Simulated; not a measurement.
# SeSc, a composed functional: a self-consistent calculation at fixed positions

Program: an electronic-structure code (development build), plane waves with its own PAW datasets. The cell is strained, with displaced atoms. It was generated, and needn't be a real material.

## Input

Lengths are in Å, energies in eV and positions fractional. Keys for the starting density, mixing and convergence are left out.

```yaml
crystal:
  lattice:
    - [-0.00511, 2.684334, 2.645257]
    - [2.654461, 0.043766, 2.596381]
    - [2.665687, 2.646684, 0.032541]
  atoms:
    - { symbol: Se, position: [0.517314, 0.497989, 0.497421] }
    - { symbol: Sc, position: [0.043876, 0.968438, 0.050917] }
kpoints:
  mp_grid: { grid: [4, 4, 4], shift: [0, 0, 0] }
magnetization:
  spin_polarized: false
scf:
  occupations: { method: fermi_dirac }
hamiltonian:
  pseudopotentials: { kind: paw }
  xc:
    exchange: pbe
    correlation: pbe
    exx: { coeff: 0.396, omega: 0.174 }
basis:
  ecutwfc: 420
```

## Result

The hybrid ran on the mesh above. Its free energy and density were then corrected to a 6×6×6 mesh, by adding the change that a PBE run showed between the two meshes.

- Free energy: -7610.7453 eV per cell, -3805.3726 eV per atom (its zero depends on the PAW datasets)
- Valence electrons: 27
- k-points at the start of the run: 36
- Spin: not polarised

Electrons near each atom are the smooth valence density's integral over a sphere (radii in Å: Se 1.40, Sc 1.40). The spheres may overlap, only waves up to 11 Å⁻¹ are summed, and the values aren't ionic charges.

| Atom | Electrons |
|---|---|
| Se 1 | 15.48 |
| Sc 2 | 9.73 |

Long-wave Fourier components of the smooth valence density, as the integral over the cell of the density times exp(-iG·r), in electrons:

| h k l | d, Å | Re | Im |
|---|---|---|---|
| 1 0 0 | 3.080 | -4.89 | -0.56 |
| 1 1 1 | 3.072 | -5.17 | -1.63 |
| 0 0 1 | 3.021 | -4.99 | -2.20 |
| 0 1 0 | 3.004 | -4.79 | 1.12 |
| 0 1 1 | 2.663 | 15.6 | -0.40 |
| 1 0 1 | 2.643 | 14.5 | -4.07 |
| 1 1 0 | 2.604 | 15.3 | -1.37 |
| 2 1 1 | 1.884 | 10.1 | -3.66 |
| 1 1 2 | 1.878 | 10.1 | -2.87 |
| 1 -1 0 | 1.873 | 10.5 | -2.54 |
| 1 0 -1 | 1.867 | 10.8 | -0.74 |
| 1 2 1 | 1.856 | 10.7 | -1.20 |
| 0 1 -1 | 1.827 | 10.1 | 1.70 |
| 1 -1 -1 | 1.607 | -3.23 | 0.37 |

This state isn't known to be the ground state.
